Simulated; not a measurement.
# Lu2Zn2, r2SCAN: a self-consistent calculation at fixed positions

Program: an electronic-structure code (development build), plane waves with its own PAW datasets. The cell is a known structure type with other elements put in, at an estimated volume, with no exact symmetry. It was generated, and needn't be a real material.

## Input

Lengths are in Å, energies in eV and positions fractional. Keys for the starting density, mixing and convergence are left out.

```yaml
crystal:
  lattice:
    - [7.08901411, 0.08167196, -0.10761764]
    - [0.04083549, 3.53832956, 0.00336918]
    - [-0.05380882, 0.00336918, 3.44127332]
  atoms:
    - { symbol: Lu, position: [0.991797, 0.089354, 0.057214] }
    - { symbol: Lu, position: [0.506301, 0.051339, 0.994423] }
    - { symbol: Zn, position: [0.212407, 0.513578, 0.484091] }
    - { symbol: Zn, position: [0.737761, 0.438952, 0.465975] }
kpoints:
  mp_grid: { grid: [3, 5, 5], shift: [0.5, 0.5, 0.0] }
magnetization:
  spin_polarized: false
scf:
  occupations: { method: fermi_dirac }
  lower_state_search: "off"
hamiltonian:
  pseudopotentials: { kind: paw }
  xc: r2scan
basis:
  ecutwfc: 500
```

## Result

- Free energy: -36139.4748 eV per cell, -9034.8687 eV per atom (its zero depends on the PAW datasets)
- Energy extrapolated to zero smearing: -36139.4306 eV per cell
- Valence electrons: 74
- k-points at the start of the run: 38
- Spin: not polarised

Electrons near each atom are the smooth valence density's integral over a sphere (radii in Å: Lu 1.40, Zn 1.40). The spheres may overlap, only waves up to 11 Å⁻¹ are summed, and the values aren't ionic charges.

| Atom | Electrons |
|---|---|
| Lu 1 | 22.92 |
| Lu 2 | 22.82 |
| Zn 3 | 11.32 |
| Zn 4 | 11.44 |

Long-wave Fourier components of the smooth valence density, as its integral over the cell times exp(-iG·r), in electrons:

| h k l | d, Å | Re | Im |
|---|---|---|---|
| 1 0 0 | 7.085 | 1.76 | 2.37 |
| 2 0 0 | 3.542 | 19.9 | -5.21 |
| 0 1 0 | 3.538 | 15.8 | -18.6 |
| 0 0 1 | 3.440 | 17.7 | -8.75 |
| 1 1 0 | 3.195 | 1.50 | -1.57 |
| 1 -1 0 | 3.136 | -7.88 | 5.18 |
| 1 0 -1 | 3.133 | -3.78 | 8.35 |
| 1 0 1 | 3.058 | -1.18 | -5.29 |
| 2 1 0 | 2.533 | 41.4 | -6.00 |
| 2 0 -1 | 2.507 | 43.3 | 7.34 |
| 2 -1 0 | 2.475 | 40.1 | 15.2 |
| 0 1 1 | 2.469 | 37.2 | -11.9 |
| 0 1 -1 | 2.463 | 43.5 | -8.39 |
| 2 0 1 | 2.431 | 42.3 | 2.22 |

This state isn't known to be the ground state.
